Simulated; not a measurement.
# SnTiNi, PBEsol with spin-orbit coupling: a self-consistent calculation at fixed positions

Program: an electronic-structure code (development build), plane waves with its own PAW datasets. The cell is a known structure type with other elements put in, at an estimated volume. It was generated, and needn't be a real material.

## Input

Lengths are in Å, energies in eV and positions fractional. Keys for the starting density, mixing and convergence are left out.

```yaml
crystal:
  lattice:
    - [0.0, 3.02594402, 3.02594402]
    - [3.02594402, 0.0, 3.02594402]
    - [3.02594402, 3.02594402, 0.0]
  atoms:
    - { symbol: Sn, position: [0.5, 0.5, 0.5] }
    - { symbol: Ti, position: [0.25, 0.25, 0.25], spin: 1, spin_axis: [0.70711, 0.70711, 0.0] }
    - { symbol: Ni, position: [0.0, 0.0, 0.0], spin: 2, spin_axis: [0.70711, 0.70711, 0.0] }
kpoints:
  mp_grid: { grid: [5, 5, 5], shift: [0.0, 0.0, 0.0] }
magnetization:
  noncollinear: true
  spin_orbit: true
scf:
  occupations: { method: fermi_dirac }
hamiltonian:
  pseudopotentials: { kind: paw_fr }
  xc: pbesol
basis:
  ecutwfc: 420
```

## Result

- Free energy: -14230.6310 eV per cell, -4743.5437 eV per atom (its zero depends on the PAW datasets)
- Energy extrapolated to zero smearing: -14230.5936 eV per cell
- Valence electrons: 44
- k-points at the start of the run: 45
- Spin: spinor wavefunctions, with every site's spin moment under 0.01 μB

Electrons near each atom are the smooth valence density's integral over a sphere (radii in Å: Sn 1.40, Ti 1.40, Ni 1.38). The spheres may overlap, only waves up to 11 Å⁻¹ are summed, and the values aren't ionic charges.

| Atom | Electrons |
|---|---|
| Sn 1 | 12.51 |
| Ti 2 | 11.16 |
| Ni 3 | 17.50 |

Long-wave Fourier components of the smooth valence density, as its integral over the cell times exp(-iG·r), in electrons:

| h k l | d, Å | Re | Im |
|---|---|---|---|
| 0 0 1 | 3.494 | 5.33 | -8.09 |
| 0 1 0 | 3.494 | 5.33 | -8.09 |
| 1 0 0 | 3.494 | 5.33 | -8.09 |
| 1 1 1 | 3.494 | 5.33 | 8.09 |
| 0 1 1 | 3.026 | 14.5 | 0.00 |
| 1 0 1 | 3.026 | 14.5 | 0.00 |
| 1 1 0 | 3.026 | 14.5 | 0.00 |
| 0 1 -1 | 2.140 | 21.9 | 0.00 |
| 1 0 -1 | 2.140 | 21.9 | 0.00 |
| 1 1 2 | 2.140 | 21.9 | 0.00 |
| 1 2 1 | 2.140 | 21.9 | 0.00 |
| 1 -1 0 | 2.140 | 21.9 | 0.00 |
| 2 1 1 | 2.140 | 21.9 | 0.00 |
| 0 1 2 | 1.825 | 5.09 | 4.21 |

This state isn't known to be the ground state.
